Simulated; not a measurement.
# SbTa, PBEsol: a self-consistent calculation at fixed positions

Program: an electronic-structure code (development build), plane waves with its own PAW datasets. The cell is a known structure type with other elements put in, at an estimated volume, with no exact symmetry. It was generated, and needn't be a real material.

## Input

Lengths are in Å, energies in eV and positions fractional. Keys for the starting density, mixing and convergence are left out.

```yaml
crystal:
  lattice:
    - [3.57490473, -0.07963528, -0.11633584]
    - [-0.07963528, 3.67376149, -0.09985671]
    - [-0.11633584, -0.09985671, 3.51554598]
  atoms:
    - { symbol: Sb, position: [0.993143, 0.99948, 0.990336] }
    - { symbol: Ta, position: [0.497318, 0.496641, 0.541809] }
kpoints:
  mp_grid: { grid: [5, 5, 5], shift: [0.0, 0.5, 0.5] }
magnetization:
  spin_polarized: false
scf:
  occupations: { method: fermi_dirac }
  lower_state_search: "off"
hamiltonian:
  pseudopotentials: { kind: paw }
  xc: pbesol
basis:
  ecutwfc: 420
```

## Result

- Free energy: -16213.7987 eV per cell, -8106.8994 eV per atom (its zero depends on the PAW datasets)
- Energy extrapolated to zero smearing: -16213.7743 eV per cell
- Valence electrons: 28
- k-points at the start of the run: 63
- Spin: not polarised

Electrons near each atom are the smooth valence density's integral over a sphere (radii in Å: Sb 1.40, Ta 1.40). The spheres may overlap, only waves up to 11 Å⁻¹ are summed, and the values aren't ionic charges.

| Atom | Electrons |
|---|---|
| Sb 1 | 13.17 |
| Ta 2 | 10.89 |

Long-wave Fourier components of the smooth valence density, as its integral over the cell times exp(-iG·r), in electrons:

| h k l | d, Å | Re | Im |
|---|---|---|---|
| 0 1 0 | 3.667 | 2.31 | -0.14 |
| 1 0 0 | 3.566 | 2.31 | 0.31 |
| 0 0 1 | 3.506 | 2.60 | 2.63 |
| 1 -1 0 | 2.618 | 13.3 | 0.29 |
| 0 1 -1 | 2.610 | 13.0 | 1.08 |
| 1 0 -1 | 2.589 | 12.9 | 1.35 |
| 1 1 0 | 2.499 | 12.5 | 0.52 |
| 0 1 1 | 2.464 | 12.1 | -0.71 |
| 1 0 1 | 2.420 | 11.8 | -0.42 |
| 1 1 -1 | 2.123 | 2.60 | -1.21 |
| 1 -1 -1 | 2.106 | 2.55 | -1.09 |
| 1 -1 1 | 2.090 | 2.52 | 1.59 |
| 1 1 1 | 1.956 | 2.46 | 1.31 |
| 0 2 0 | 1.833 | 8.12 | 0.17 |

This state isn't known to be the ground state.
